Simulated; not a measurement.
# NMn2Sb2, a composed functional: a self-consistent calculation at fixed positions

Program: an electronic-structure code (development build), plane waves with its own PAW datasets. The cell is a known structure type with other elements put in, then strained and with its atoms displaced. It was generated, and needn't be a real material.

## Input

Lengths are in Å, energies in eV and positions fractional. Keys for the starting density, mixing and convergence are left out.

```yaml
crystal:
  lattice:
    - [4.340963, 0.009396, 0.015482]
    - [-2.162345, 3.747967, -0.014739]
    - [0.025469, -0.013294, 7.188453]
  atoms:
    - { symbol: "N", position: [0.051007, 0.984867, 0.991762], spin: 0.0 }
    - { symbol: Mn, position: [0.323784, 0.698784, 0.626262], spin: 4.5 }
    - { symbol: Mn, position: [0.676879, 0.330133, 0.375509], spin: 4.5 }
    - { symbol: Sb, position: [0.336627, 0.634637, 0.256408], spin: 0.0 }
    - { symbol: Sb, position: [0.672579, 0.305237, 0.748413], spin: 0.0 }
kpoints:
  mp_grid: { grid: [3, 3, 2], shift: [0, 0, 0] }
magnetization:
  spin_polarized: true
scf:
  occupations: { method: fermi_dirac }
hamiltonian:
  pseudopotentials: { kind: paw }
  xc:
    exchange: pbe
    correlation: pbe
    exx: { coeff: 0.214, omega: 0.321 }
basis:
  ecutwfc: 420
```

## Result

The hybrid ran on the mesh above. Its free energy and density were then corrected to a 5×5×3 mesh, by adding the change that a PBE run showed between the two meshes.

- Free energy: -21150.6721 eV per cell, -4230.1344 eV per atom (its zero depends on the PAW datasets)
- Valence electrons: 65
- k-points at the start of the run: 10
- Spin: collinear
- Total spin moment of the cell: about 10.7 μB

Electrons near each atom are the smooth valence density's integral over a sphere (radii in Å: N 1.02, Mn 1.40, Sb 1.40). The spheres may overlap, only waves up to 11 Å⁻¹ are summed, and the values aren't ionic charges. The spin moments are the program's own, from other spheres that don't overlap.

| Atom | Electrons | Spin moment, μB |
|---|---|---|
| N 1 | 4.16 | 2.30 |
| Mn 2 | 14.19 | 4.07 |
| Mn 3 | 14.15 | 4.17 |
| Sb 4 | 13.22 | -0.14 |
| Sb 5 | 13.23 | -0.11 |

Long-wave Fourier components of the smooth valence density, as its integral over the cell times exp(-iG·r), in electrons:

| h k l | d, Å | Re | Im |
|---|---|---|---|
| 0 0 1 | 7.188 | -15.6 | 0.35 |
| 1 0 0 | 3.765 | -17.0 | -0.87 |
| 0 1 0 | 3.753 | -15.9 | -0.79 |
| 1 -1 0 | 3.751 | -21.4 | -0.59 |
| 0 0 2 | 3.594 | -16.7 | 0.99 |
| 1 0 1 | 3.341 | 7.63 | -0.36 |
| 1 -1 1 | 3.336 | 17.9 | -5.37 |
| 0 1 -1 | 3.332 | 7.84 | -4.89 |
| 1 0 -1 | 3.329 | 13.3 | -1.52 |
| 0 1 1 | 3.321 | 12.1 | 4.23 |
| 1 -1 -1 | 3.314 | 8.66 | 3.79 |
| 1 -1 2 | 2.605 | 23.8 | -1.41 |
| 1 0 2 | 2.605 | -5.61 | -0.87 |
| 0 1 -2 | 2.600 | -5.82 | 3.25 |

This state isn't known to be the ground state.
